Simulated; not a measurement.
# O9P3KNi, PBE: a self-consistent calculation at fixed positions

Program: an electronic-structure code (development build), plane waves with its own PAW datasets. The cell is strained, with displaced atoms. It was generated, and needn't be a real material.

## Input

Lengths are in Å, energies in eV and positions fractional. Keys for the starting density, mixing and convergence are left out.

```yaml
crystal:
  lattice:
    - [4.988461, 2.842807, 2.256714]
    - [-4.998142, 2.851084, 2.267356]
    - [0.002328, -5.722839, 2.298317]
  atoms:
    - { symbol: O, position: [0.650407, 0.907115, 0.948196] }
    - { symbol: O, position: [0.952069, 0.635949, 0.907399] }
    - { symbol: O, position: [0.916541, 0.949134, 0.656447] }
    - { symbol: P, position: [0.464811, 0.038497, 0.892009] }
    - { symbol: P, position: [0.914603, 0.477237, 0.032125] }
    - { symbol: P, position: [0.0336, 0.898356, 0.487359] }
    - { symbol: O, position: [0.272101, 0.869796, 0.617445] }
    - { symbol: O, position: [0.612671, 0.270937, 0.852845] }
    - { symbol: O, position: [0.876885, 0.629493, 0.275511] }
    - { symbol: K, position: [0.491151, 0.5038, 0.488933] }
    - { symbol: O, position: [0.367754, 0.102483, 0.08351] }
    - { symbol: O, position: [0.058658, 0.358266, 0.093833] }
    - { symbol: O, position: [0.112451, 0.0904, 0.382117] }
    - { symbol: Ni, position: [0.011668, 0.009181, 0.989956] }
kpoints:
  mp_grid: { grid: [4, 4, 4], shift: [0.5, 0.0, 0.5] }
magnetization:
  spin_polarized: false
scf:
  occupations: { method: fermi_dirac }
  lower_state_search: "off"
hamiltonian:
  pseudopotentials: { kind: paw }
  xc: pbe
basis:
  ecutwfc: 420
```

## Result

- Free energy: -14753.9873 eV per cell, -1053.8562 eV per atom (its zero depends on the PAW datasets)
- Energy extrapolated to zero smearing: -14753.8592 eV per cell
- Valence electrons: 96
- k-points at the start of the run: 32
- Spin: not polarised

Electrons near each atom are the smooth valence density's integral over a sphere (radii in Å: O 0.95, P 1.39, K 1.40, Ni 1.38). The spheres may overlap, only waves up to 11 Å⁻¹ are summed, and the values aren't ionic charges.

| Atom | Electrons |
|---|---|
| O 1 | 5.79 |
| O 2 | 6.01 |
| O 3 | 6.02 |
| P 4 | 9.47 |
| P 5 | 10.39 |
| P 6 | 10.20 |
| O 7 | 6.13 |
| O 8 | 5.99 |
| O 9 | 6.05 |
| K 10 | 7.84 |
| O 11 | 5.94 |
| O 12 | 6.11 |
| O 13 | 5.86 |
| Ni 14 | 18.06 |

Long-wave Fourier components of the smooth valence density, as the integral over the cell of the density times exp(-iG·r), in electrons:

| h k l | d, Å | Re | Im |
|---|---|---|---|
| 0 0 1 | 5.360 | 22.0 | 4.15 |
| 0 1 0 | 5.347 | 22.7 | 0.83 |
| 1 0 0 | 5.334 | 23.3 | -0.05 |
| 1 -1 0 | 4.993 | 18.1 | -17.0 |
| 0 1 -1 | 4.963 | 17.6 | -19.1 |
| 1 0 -1 | 4.955 | 18.9 | 14.7 |
| 1 -1 -1 | 3.655 | -5.33 | 5.00 |
| 1 -1 1 | 3.652 | -4.41 | -4.42 |
| 1 1 -1 | 3.615 | -4.56 | -8.98 |
| 0 1 1 | 3.179 | 7.49 | 0.38 |
| 1 0 1 | 3.175 | 8.13 | 1.15 |
| 1 1 0 | 3.160 | 6.62 | -2.33 |
| 1 -2 0 | 2.949 | 14.0 | 1.64 |
| 2 -1 0 | 2.942 | 14.2 | -1.08 |

This state isn't known to be the ground state. Spin polarisation was switched off, and a magnetic state may lie much lower.
